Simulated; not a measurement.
# In, r2SCAN: a self-consistent calculation at fixed positions

Program: an electronic-structure code (development build), plane waves with its own PAW datasets. The cell matches entry 9012378 of the Crystallography Open Database, at 0.984 times its volume per atom.

## Input

Lengths are in Å, energies in eV and positions fractional. Keys for the starting density, mixing and convergence are left out.

```yaml
crystal:
  lattice:
    - [-2.28356828, 2.28356828, 2.45336621]
    - [2.28356828, -2.28356828, 2.45336621]
    - [2.28356828, 2.28356828, -2.45336621]
  atoms:
    - { symbol: In, position: [0.0, 0.0, 0.0] }
kpoints:
  mp_grid: { grid: [5, 5, 6], shift: [0.0, 0.0, 0.0] }
magnetization:
  spin_polarized: false
scf:
  occupations: { method: tetrahedron }
  lower_state_search: "off"
hamiltonian:
  pseudopotentials: { kind: paw }
  xc: r2scan
basis:
  ecutwfc: 500
```

## Result

- Free energy: -5611.0763 eV per cell, -5611.0763 eV per atom (its zero depends on the PAW datasets)
- Valence electrons: 13
- k-points at the start of the run: 48
- Spin: not polarised

Electrons near each atom are the smooth valence density's integral over a sphere (radii in Å: In 1.40). The spheres may overlap, only waves up to 11 Å⁻¹ are summed, and the values aren't ionic charges.

| Atom | Electrons |
|---|---|
| In 1 | 11.19 |

Long-wave Fourier components of the smooth valence density, as its integral over the cell times exp(-iG·r), in electrons:

| h k l | d, Å | Re | Im |
|---|---|---|---|
| 0 1 0 | 3.343 | 8.19 | 0.00 |
| 0 1 -1 | 3.343 | 8.18 | 0.00 |
| 1 0 0 | 3.343 | 8.19 | 0.00 |
| 1 0 -1 | 3.343 | 8.18 | 0.00 |
| 0 0 1 | 3.229 | 7.97 | 0.00 |
| 1 -1 0 | 3.229 | 7.97 | 0.00 |
| 1 1 -1 | 2.453 | 6.20 | 0.00 |
| 1 -1 1 | 2.284 | 5.71 | 0.00 |
| 1 -1 -1 | 2.284 | 5.71 | 0.00 |
| 0 2 -1 | 1.954 | 4.65 | 0.00 |
| 1 1 0 | 1.954 | 4.65 | 0.00 |
| 1 1 -2 | 1.954 | 4.64 | 0.00 |
| 2 0 -1 | 1.954 | 4.65 | 0.00 |
| 0 1 1 | 1.886 | 4.39 | 0.00 |

This state isn't known to be the ground state.
